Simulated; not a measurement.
# Se2Mo, PBE +U with spin-orbit coupling: a self-consistent calculation at fixed positions

Program: an electronic-structure code (development build), plane waves with its own PAW datasets. The cell is strained, with displaced atoms. It was generated, and needn't be a real material.

## Input

Lengths are in Å, energies in eV and positions fractional. Keys for the starting density, mixing and convergence are left out.

```yaml
crystal:
  lattice:
    - [3.434436, -0.00224, -0.086343]
    - [-1.887403, 0.824797, 6.348892]
    - [1.719158, -2.765348, -6.7e-05]
  atoms:
    - { symbol: Se, position: [0.753746, 0.237811, 0.727302] }
    - { symbol: Mo, position: [0.344619, 0.001721, 0.33531] }
    - { symbol: Se, position: [0.556004, 0.753799, 0.612323] }
kpoints:
  mp_grid: { grid: [6, 3, 7], shift: [0.0, 0.5, 0.0] }
magnetization:
  noncollinear: true
  spin_orbit: true
scf:
  occupations: { method: cold, width: 0.0498 }
hamiltonian:
  pseudopotentials: { kind: paw_fr }
  xc: pbe
  hubbard:
    projectors: all-electron-ortho-atomic
    sites: [{ species: Mo, l: d, u_eff: 1.59 }]
basis:
  ecutwfc: 420
```

## Result

- Free energy: -15895.1549 eV per cell, -5298.3850 eV per atom (its zero depends on the PAW datasets)
- Energy extrapolated to zero smearing: -15895.1549 eV per cell
- Valence electrons: 46
- k-points at the start of the run: 64
- Spin: spinor wavefunctions, with every site's spin moment under 0.01 μB

Electrons near each atom are the smooth valence density's integral over a sphere (radii in Å: Se 1.40, Mo 1.40). The spheres may overlap, only waves up to 11 Å⁻¹ are summed, and the values aren't ionic charges.

| Atom | Electrons |
|---|---|
| Se 1 | 15.39 |
| Mo 2 | 13.09 |
| Se 3 | 15.29 |

Eigenvalues of the Hubbard occupation matrices (spin and orbital together):

- Mo 2 4d: 0.50 0.50 0.51 0.51 0.52 0.52 0.56 0.56 0.61 0.61

Long-wave Fourier components of the smooth valence density, as its integral over the cell times exp(-iG·r), in electrons:

| h k l | d, Å | Re | Im |
|---|---|---|---|
| 0 1 0 | 6.311 | 13.5 | -0.09 |
| 0 2 0 | 3.156 | -14.1 | -1.34 |
| 1 -1 1 | 2.896 | -12.0 | -9.38 |
| 1 0 0 | 2.852 | -13.8 | 8.10 |
| 1 -1 0 | 2.831 | -11.1 | 4.89 |
| 1 0 1 | 2.767 | -8.20 | -3.80 |
| 0 0 1 | 2.747 | -12.9 | 10.8 |
| 0 1 -1 | 2.631 | -6.96 | -1.29 |
| 1 -2 1 | 2.515 | 1.72 | 13.4 |
| 0 1 1 | 2.419 | -0.15 | -9.96 |
| 1 1 0 | 2.416 | 2.51 | -13.0 |
| 1 -2 0 | 2.379 | 3.99 | -16.6 |
| 1 1 1 | 2.281 | 3.85 | 17.7 |
| 0 2 -1 | 2.200 | 4.19 | 18.2 |

This state isn't known to be the ground state.
